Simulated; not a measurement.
# PrAu, r2SCAN: a self-consistent calculation at fixed positions

Program: an electronic-structure code (development build), plane waves with its own PAW datasets. The cell is a crystal's, with a point defect. It was generated, and needn't be a real material.

## Input

Lengths are in Å, energies in eV and positions fractional. Keys for the starting density, mixing and convergence are left out.

```yaml
crystal:
  lattice:
    - [3.558279, -0.047832, 0.010999]
    - [-0.047832, 3.67519, -0.040671]
    - [0.010999, -0.040671, 3.651853]
  atoms:
    - { symbol: Pr, position: [0.496374, 0.435751, 0.454864] }
    - { symbol: Au, position: [0.928747, 0.954338, 0.043343] }
kpoints:
  mp_grid: { grid: [5, 5, 5], shift: [0.5, 0.0, 0.5] }
magnetization:
  spin_polarized: false
scf:
  occupations: { method: fermi_dirac, width: 0.0896 }
  lower_state_search: standard
hamiltonian:
  pseudopotentials: { kind: paw }
  xc: r2scan
basis:
  ecutwfc: 500
```

## Result

- Free energy: -20112.0941 eV per cell, -10056.0470 eV per atom (its zero depends on the PAW datasets)
- Energy extrapolated to zero smearing: -20111.9677 eV per cell
- Valence electrons: 32
- k-points at the start of the run: 63
- Spin: not polarised

Electrons near each atom are the smooth valence density's integral over a sphere (radii in Å: Pr 1.40, Au 1.40). The spheres may overlap, only waves up to 11 Å⁻¹ are summed, and the values aren't ionic charges.

| Atom | Electrons |
|---|---|
| Pr 1 | 10.49 |
| Au 2 | 18.01 |

Long-wave Fourier components of the smooth valence density, as its integral over the cell times exp(-iG·r), in electrons:

| h k l | d, Å | Re | Im |
|---|---|---|---|
| 0 1 0 | 3.674 | 6.58 | 1.06 |
| 0 0 1 | 3.651 | 6.33 | -5.70 |
| 1 0 0 | 3.557 | 5.21 | 5.69 |
| 0 1 -1 | 2.619 | 13.1 | 5.97 |
| 1 -1 0 | 2.590 | 14.0 | -0.01 |
| 0 1 1 | 2.562 | 13.3 | 2.86 |
| 1 0 1 | 2.555 | 13.9 | 3.04 |
| 1 0 -1 | 2.541 | 11.5 | 5.44 |
| 1 1 0 | 2.522 | 11.1 | 8.30 |
| 1 -1 1 | 2.132 | 4.69 | -0.57 |
| 1 -1 -1 | 2.093 | 4.53 | 4.93 |
| 1 1 -1 | 2.086 | 1.16 | 5.90 |
| 1 1 1 | 2.065 | 4.47 | 1.47 |
| 0 2 0 | 1.837 | 6.26 | 4.52 |

This state isn't known to be the ground state.
